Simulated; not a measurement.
# PSe4Na3, r2SCAN with spin-orbit coupling: a self-consistent calculation at fixed positions

Program: an electronic-structure code (development build), plane waves with its own PAW datasets. The cell is a known structure type with other elements put in, at an estimated volume. It was generated, and needn't be a real material.

## Input

Lengths are in Å, energies in eV and positions fractional. Keys for the starting density, mixing and convergence are left out.

```yaml
crystal:
  lattice:
    - [-3.63671, 3.63671, 3.63671]
    - [3.63671, -3.63671, 3.63671]
    - [3.63671, 3.63671, -3.63671]
  atoms:
    - { symbol: P, position: [0.0, 0.0, 0.0] }
    - { symbol: Se, position: [0.3804, 0.3804, 0.3804] }
    - { symbol: Se, position: [0.6196, 0.0, 0.0] }
    - { symbol: Se, position: [0.0, 0.0, 0.6196] }
    - { symbol: Se, position: [0.0, 0.6196, 0.0] }
    - { symbol: Na, position: [0.0, 0.5, 0.5] }
    - { symbol: Na, position: [0.5, 0.0, 0.5] }
    - { symbol: Na, position: [0.5, 0.5, 0.0] }
kpoints:
  mp_grid: { grid: [4, 4, 4], shift: [0.0, 0.0, 0.0] }
magnetization:
  noncollinear: true
  spin_orbit: true
scf:
  occupations: { method: fermi_dirac }
hamiltonian:
  pseudopotentials: { kind: paw_fr }
  xc: r2scan
basis:
  ecutwfc: 500
```

## Result

- Free energy: -27130.5379 eV per cell, -3391.3172 eV per atom (its zero depends on the PAW datasets)
- Energy extrapolated to zero smearing: -27130.5350 eV per cell
- Valence electrons: 96
- k-points at the start of the run: 8
- Spin: spinor wavefunctions, with every site's spin moment under 0.01 μB

Electrons near each atom are the smooth valence density's integral over a sphere (radii in Å: P 1.39, Se 1.40, Na 1.40). The spheres may overlap, only waves up to 11 Å⁻¹ are summed, and the values aren't ionic charges.

| Atom | Electrons |
|---|---|
| P 1 | 4.42 |
| Se 2 | 14.95 |
| Se 3 | 14.95 |
| Se 4 | 14.95 |
| Se 5 | 14.95 |
| Na 6 | 8.21 |
| Na 7 | 8.21 |
| Na 8 | 8.21 |

Long-wave Fourier components of the smooth valence density, as its integral over the cell times exp(-iG·r), in electrons:

| h k l | d, Å | Re | Im |
|---|---|---|---|
| 0 0 1 | 5.143 | 2.97 | 0.00 |
| 0 1 0 | 5.143 | 2.97 | 0.00 |
| 0 1 -1 | 5.143 | 2.97 | 0.00 |
| 1 0 0 | 5.143 | 2.97 | 0.00 |
| 1 0 -1 | 5.143 | 2.97 | 0.00 |
| 1 -1 0 | 5.143 | 2.97 | 0.00 |
| 1 1 -1 | 3.637 | -11.9 | 0.00 |
| 1 -1 1 | 3.637 | -11.9 | 0.00 |
| 1 -1 -1 | 3.637 | -11.9 | 0.00 |
| 0 1 1 | 2.969 | -9.33 | 25.7 |
| 0 1 -2 | 2.969 | -9.33 | 25.7 |
| 0 2 -1 | 2.969 | -9.33 | -25.7 |
| 1 0 1 | 2.969 | -9.33 | 25.7 |
| 1 0 -2 | 2.969 | -9.33 | 25.7 |

This state isn't known to be the ground state.
